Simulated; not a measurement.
# Au2I4, PBE: a self-consistent calculation at fixed positions

Program: an electronic-structure code (development build), plane waves with its own PAW datasets. The cell is a known structure type with other elements put in, at an estimated volume. It was generated, and needn't be a real material.

## Input

Lengths are in Å, energies in eV and positions fractional. Keys for the starting density, mixing and convergence are left out.

```yaml
crystal:
  lattice:
    - [4.209006, 0.0, 0.0]
    - [0.0, 4.209006, 0.0]
    - [0.0, 0.0, 11.895102]
  atoms:
    - { symbol: Au, position: [0.25, 0.75, 0.25] }
    - { symbol: Au, position: [0.75, 0.25, 0.75] }
    - { symbol: I, position: [0.25, 0.25, 0.3912] }
    - { symbol: I, position: [0.25, 0.25, 0.8912] }
    - { symbol: I, position: [0.75, 0.75, 0.6088] }
    - { symbol: I, position: [0.75, 0.75, 0.1088] }
kpoints:
  mp_grid: { grid: [4, 4, 2], shift: [0.0, 0.0, 0.5] }
magnetization:
  spin_polarized: false
scf:
  occupations: { method: fermi_dirac }
  lower_state_search: "off"
hamiltonian:
  pseudopotentials: { kind: paw }
  xc: pbe
total_charge: -2
basis:
  ecutwfc: 420
```

## Result

- Free energy: -56334.9314 eV per cell, -9389.1552 eV per atom (its zero depends on the PAW datasets)
- Energy extrapolated to zero smearing: -56334.9313 eV per cell
- Valence electrons: 108
- k-points at the start of the run: 6
- Spin: not polarised

Electrons near each atom are the smooth valence density's integral over a sphere (radii in Å: Au 1.40, I 1.40). The spheres may overlap, only waves up to 11 Å⁻¹ are summed, and the values aren't ionic charges.

| Atom | Electrons |
|---|---|
| Au 1 | 18.02 |
| Au 2 | 18.02 |
| I 3 | 15.26 |
| I 4 | 15.26 |
| I 5 | 15.26 |
| I 6 | 15.26 |

Long-wave Fourier components of the smooth valence density, as its integral over the cell times exp(-iG·r), in electrons:

| h k l | d, Å | Re | Im |
|---|---|---|---|
| 0 0 2 | 5.948 | -21.5 | 0.00 |
| 0 1 1 | 3.968 | 28.4 | 0.00 |
| 0 1 -1 | 3.968 | -28.4 | 0.00 |
| 1 0 1 | 3.968 | -28.4 | 0.00 |
| 1 0 -1 | 3.968 | 28.4 | 0.00 |
| 0 1 2 | 3.436 | 44.1 | 0.00 |
| 0 1 -2 | 3.436 | -44.1 | 0.00 |
| 1 0 2 | 3.436 | 44.1 | 0.00 |
| 1 0 -2 | 3.436 | -44.1 | 0.00 |
| 1 1 0 | 2.976 | -16.8 | 0.00 |
| 1 -1 0 | 2.976 | 16.8 | 0.00 |
| 0 0 4 | 2.974 | -13.7 | 0.00 |
| 0 1 3 | 2.886 | -22.8 | 0.00 |
| 0 1 -3 | 2.886 | 22.8 | 0.00 |

This state isn't known to be the ground state.
